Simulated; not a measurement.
# LaS, a composed functional: a self-consistent calculation at fixed positions

Program: an electronic-structure code (development build), plane waves with its own PAW datasets. The cell is a known structure type with other elements put in, at an estimated volume. It was generated, and needn't be a real material.

## Input

Lengths are in Å, energies in eV and positions fractional. Keys for the starting density, mixing and convergence are left out.

```yaml
crystal:
  lattice:
    - [3.87405, 0.0, 0.0]
    - [0.0, 3.87405, 0.0]
    - [0.0, 0.0, 3.87405]
  atoms:
    - { symbol: La, position: [0.5, 0.5, 0.5] }
    - { symbol: S, position: [0.0, 0.0, 0.0] }
kpoints:
  mp_grid: { grid: [3, 3, 3], shift: [0, 0, 0] }
magnetization:
  spin_polarized: false
scf:
  occupations: { method: fermi_dirac }
hamiltonian:
  pseudopotentials: { kind: paw }
  xc:
    exchange: pbe
    correlation: pbe
    exx: { coeff: 0.384, omega: 0.265 }
basis:
  ecutwfc: 420
```

## Result

The hybrid ran on the mesh above. Its free energy and density were then corrected to a 5×5×5 mesh, by adding the change that a PBE run showed between the two meshes.

- Free energy: -7163.3376 eV per cell, -3581.6688 eV per atom (its zero depends on the PAW datasets)
- Valence electrons: 17
- k-points at the start of the run: 4
- Spin: not polarised

Electrons near each atom are the smooth valence density's integral over a sphere (radii in Å: La 1.40, S 1.32). The spheres may overlap, only waves up to 11 Å⁻¹ are summed, and the values aren't ionic charges.

| Atom | Electrons |
|---|---|
| La 1 | 8.06 |
| S 2 | 5.23 |

Long-wave Fourier components of the smooth valence density, as its integral over the cell times exp(-iG·r), in electrons:

| h k l | d, Å | Re | Im |
|---|---|---|---|
| 0 0 1 | 3.874 | -1.84 | 0.00 |
| 0 1 0 | 3.874 | -1.84 | 0.00 |
| 1 0 0 | 3.874 | -1.84 | 0.00 |
| 0 1 1 | 2.739 | 5.51 | 0.00 |
| 0 1 -1 | 2.739 | 5.51 | 0.00 |
| 1 0 1 | 2.739 | 5.51 | 0.00 |
| 1 0 -1 | 2.739 | 5.51 | 0.00 |
| 1 1 0 | 2.739 | 5.51 | 0.00 |
| 1 -1 0 | 2.739 | 5.51 | 0.00 |
| 1 1 1 | 2.237 | -0.87 | 0.00 |
| 1 1 -1 | 2.237 | -0.87 | 0.00 |
| 1 -1 1 | 2.237 | -0.87 | 0.00 |
| 1 -1 -1 | 2.237 | -0.87 | 0.00 |
| 0 0 2 | 1.937 | 1.92 | 0.00 |

This state isn't known to be the ground state.
